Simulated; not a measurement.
# Tl4Nb2S8, r2SCAN: a self-consistent calculation at fixed positions

Program: an electronic-structure code (development build), plane waves with its own PAW datasets. The cell is a slab in vacuum. It was generated, and needn't be a real material.

## Input

Lengths are in Å, energies in eV and positions fractional. Keys for the starting density, mixing and convergence are left out.

```yaml
crystal:
  lattice:
    - [5.850578, 0.0, 0.0]
    - [-0.0612, 5.838081, 0.0]
    - [0.0, 0.0, 20.439373]
  atoms:
    - { symbol: Tl, position: [0.790017, 0.778269, 0.150416] }
    - { symbol: Tl, position: [0.27727, 0.278801, 0.390073] }
    - { symbol: Tl, position: [0.8122, 0.314544, 0.02132] }
    - { symbol: Tl, position: [0.283369, 0.773689, 0.267819] }
    - { symbol: Nb, position: [0.291056, 0.3016, 0.147464] }
    - { symbol: Nb, position: [0.769088, 0.767258, 0.389568] }
    - { symbol: S, position: [0.5617, 0.570009, 0.081564] }
    - { symbol: S, position: [0.045378, 0.012142, 0.320993] }
    - { symbol: S, position: [0.028848, 0.555799, 0.221314] }
    - { symbol: S, position: [0.507137, 0.003338, 0.457874] }
    - { symbol: S, position: [0.042095, 0.045712, 0.076385] }
    - { symbol: S, position: [0.501149, 0.48724, 0.32466] }
    - { symbol: S, position: [0.567611, 0.030991, 0.217549] }
    - { symbol: S, position: [0.031217, 0.494965, 0.462043] }
kpoints:
  mp_grid: { grid: [3, 3, 1], shift: [0.0, 0.0, 0.0] }
magnetization:
  spin_polarized: false
scf:
  occupations: { method: fermi_dirac, width: 0.1394 }
  lower_state_search: "off"
hamiltonian:
  pseudopotentials: { kind: paw }
  xc: r2scan
basis:
  ecutwfc: 500
```

## Result

- Free energy: -62205.4964 eV per cell, -4443.2497 eV per atom (its zero depends on the PAW datasets)
- Energy extrapolated to zero smearing: -62205.2232 eV per cell
- Valence electrons: 126
- k-points at the start of the run: 5
- Spin: not polarised

Electrons near each atom are the smooth valence density's integral over a sphere (radii in Å: Tl 1.40, Nb 1.40, S 1.32). The spheres may overlap, only waves up to 11 Å⁻¹ are summed, and the values aren't ionic charges.

| Atom | Electrons |
|---|---|
| Tl 1 | 11.61 |
| Tl 2 | 11.60 |
| Tl 3 | 11.43 |
| Tl 4 | 11.84 |
| Nb 5 | 11.04 |
| Nb 6 | 10.96 |
| S 7 | 5.51 |
| S 8 | 5.54 |
| S 9 | 5.64 |
| S 10 | 5.21 |
| S 11 | 5.40 |
| S 12 | 5.58 |
| S 13 | 5.39 |
| S 14 | 5.20 |

Long-wave Fourier components of the smooth valence density, as its integral over the cell times exp(-iG·r), in electrons:

| h k l | d, Å | Re | Im |
|---|---|---|---|
| 0 0 1 | 20.439 | 2.65 | -81.9 |
| 0 0 2 | 10.220 | -3.97 | 0.79 |
| 0 0 3 | 6.813 | 1.51 | -27.2 |
| 1 0 0 | 5.850 | 1.55 | -0.82 |
| 0 1 0 | 5.838 | -4.40 | 1.53 |
| 1 0 1 | 5.624 | -3.64 | 14.6 |
| 1 0 -1 | 5.624 | 13.6 | 10.8 |
| 0 1 1 | 5.614 | 5.80 | -9.07 |
| 0 1 -1 | 5.614 | -13.9 | -9.57 |
| 0 0 4 | 5.110 | -11.9 | 6.05 |
| 1 0 2 | 5.077 | 12.4 | 15.1 |
| 1 0 -2 | 5.077 | -1.35 | 19.9 |
| 0 1 2 | 5.069 | -7.92 | -17.5 |
| 0 1 -2 | 5.069 | -2.40 | -21.0 |

This state isn't known to be the ground state.
